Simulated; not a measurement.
# S4KMo2, a composed functional: a self-consistent calculation at fixed positions

Program: an electronic-structure code (development build), plane waves with its own PAW datasets. The cell is a known structure type with other elements put in, at an estimated volume. It was generated, and needn't be a real material.

## Input

Lengths are in Å, energies in eV and positions fractional. Keys for the starting density, mixing and convergence are left out.

```yaml
crystal:
  lattice:
    - [0.0, 3.419301, 0.0]
    - [6.285978, 0.0, 0.0]
    - [-2.829979, 1.709651, -6.157574]
  atoms:
    - { symbol: S, position: [0.3675, 0.9726, 0.265] }
    - { symbol: S, position: [0.6325, 0.0274, 0.735] }
    - { symbol: K, position: [0.0, 0.0, 0.0] }
    - { symbol: S, position: [0.8938, 0.4493, 0.2124] }
    - { symbol: S, position: [0.1062, 0.5507, 0.7876] }
    - { symbol: Mo, position: [0.2561, 0.6904, 0.4878] }
    - { symbol: Mo, position: [0.7439, 0.3096, 0.5122] }
kpoints:
  mp_grid: { grid: [4, 2, 2], shift: [0, 0, 0] }
magnetization:
  spin_polarized: false
scf:
  occupations: { method: fermi_dirac, width: 0.0131 }
hamiltonian:
  pseudopotentials: { kind: paw }
  xc:
    exchange: pbe
    correlation: pbe
    exx: { coeff: 0.393, omega: 0.132 }
basis:
  ecutwfc: 420
```

## Result

The hybrid ran on the mesh above. Its free energy and density were then corrected to a 6×3×3 mesh, by adding the change that a PBE run showed between the two meshes.

- Free energy: -15070.0469 eV per cell, -2152.8638 eV per atom (its zero depends on the PAW datasets)
- Valence electrons: 61
- k-points at the start of the run: 12
- Spin: not polarised

Electrons near each atom are the smooth valence density's integral over a sphere (radii in Å: S 1.32, K 1.40, Mo 1.40). The spheres may overlap, only waves up to 11 Å⁻¹ are summed, and the values aren't ionic charges.

| Atom | Electrons |
|---|---|
| S 1 | 5.37 |
| S 2 | 5.37 |
| K 3 | 8.40 |
| S 4 | 5.37 |
| S 5 | 5.37 |
| Mo 6 | 12.30 |
| Mo 7 | 12.30 |

Long-wave Fourier components of the smooth valence density, as its integral over the cell times exp(-iG·r), in electrons:

| h k l | d, Å | Re | Im |
|---|---|---|---|
| 0 0 1 | 6.158 | -14.6 | 0.00 |
| 0 1 0 | 5.712 | -0.59 | 0.00 |
| 0 1 -1 | 5.482 | 12.3 | 0.00 |
| 0 1 1 | 3.518 | 10.6 | 0.00 |
| 0 1 -2 | 3.358 | 2.02 | 0.00 |
| 1 0 0 | 3.295 | 5.46 | 0.00 |
| 1 0 1 | 3.295 | 5.46 | 0.00 |
| 0 2 -1 | 3.139 | 13.0 | 0.00 |
| 0 0 2 | 3.079 | 10.2 | 0.00 |
| 1 -1 1 | 3.003 | 13.7 | 0.00 |
| 1 1 0 | 3.003 | 13.7 | 0.00 |
| 0 2 0 | 2.856 | 2.86 | 0.00 |
| 0 2 -2 | 2.741 | -14.6 | 0.00 |
| 1 1 1 | 2.725 | -15.3 | 0.00 |

This state isn't known to be the ground state.
